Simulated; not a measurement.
# Tl2HgCeSe4, PBE: a self-consistent calculation at fixed positions

Program: an electronic-structure code (development build), plane waves with its own PAW datasets. The cell is a known structure type with other elements put in, then strained and with its atoms displaced. It was generated, and needn't be a real material.

## Input

Lengths are in Å, energies in eV and positions fractional. Keys for the starting density, mixing and convergence are left out.

```yaml
crystal:
  lattice:
    - [-4.071516, 4.114656, 3.491558]
    - [4.083503, -4.114206, 3.505094]
    - [4.082801, 4.125491, -3.49103]
  atoms:
    - { symbol: Tl, position: [0.506345, 0.003907, 0.514075] }
    - { symbol: Tl, position: [0.999899, 0.513405, 0.501333] }
    - { symbol: Hg, position: [0.498524, 0.495262, 0.997888] }
    - { symbol: Ce, position: [0.012111, 0.001528, 0.987481] }
    - { symbol: Se, position: [0.436958, 0.425342, 0.38445] }
    - { symbol: Se, position: [0.552786, 0.93015, 0.973546] }
    - { symbol: Se, position: [0.046838, 0.050437, 0.626539] }
    - { symbol: Se, position: [0.959892, 0.574956, 0.010664] }
kpoints:
  mp_grid: { grid: [4, 4, 3], shift: [0.0, 0.5, 0.5] }
magnetization:
  spin_polarized: true
scf:
  occupations: { method: fermi_dirac }
hamiltonian:
  pseudopotentials: { kind: paw }
  xc: pbe
basis:
  ecutwfc: 420
```

## Result

- Free energy: -65158.9893 eV per cell, -8144.8737 eV per atom (its zero depends on the PAW datasets)
- Energy extrapolated to zero smearing: -65158.9372 eV per cell
- Valence electrons: 122
- k-points at the start of the run: 24
- Spin: collinear, with every site's spin moment under 0.01 μB

Electrons near each atom are the smooth valence density's integral over a sphere (radii in Å: Tl 1.40, Hg 1.40, Ce 1.40, Se 1.40). The spheres may overlap, only waves up to 11 Å⁻¹ are summed, and the values aren't ionic charges.

| Atom | Electrons |
|---|---|
| Tl 1 | 11.14 |
| Tl 2 | 11.14 |
| Hg 3 | 18.45 |
| Ce 4 | 9.36 |
| Se 5 | 14.91 |
| Se 6 | 14.89 |
| Se 7 | 15.00 |
| Se 8 | 14.91 |

Long-wave Fourier components of the smooth valence density, as its integral over the cell times exp(-iG·r), in electrons:

| h k l | d, Å | Re | Im |
|---|---|---|---|
| 0 0 1 | 5.808 | 12.6 | 4.07 |
| 1 -1 0 | 5.792 | 12.5 | -1.90 |
| 1 0 0 | 5.334 | -7.72 | -1.80 |
| 0 1 -1 | 5.333 | -6.79 | -3.19 |
| 0 1 0 | 5.322 | -7.44 | 1.64 |
| 1 0 -1 | 5.304 | -6.63 | -1.01 |
| 1 -1 1 | 4.120 | -0.16 | 0.36 |
| 1 -1 -1 | 4.083 | 5.52 | 1.02 |
| 1 1 -1 | 3.498 | -11.8 | -2.32 |
| 1 0 1 | 3.261 | -8.58 | 23.4 |
| 0 1 -2 | 3.256 | -10.7 | 26.3 |
| 1 -2 1 | 3.255 | -7.96 | 26.4 |
| 2 -1 0 | 3.251 | -9.22 | -28.2 |
| 0 1 1 | 3.249 | -9.43 | 33.3 |

This state isn't known to be the ground state. An open f shell has many self-consistent states, and a run often ends in a higher one.
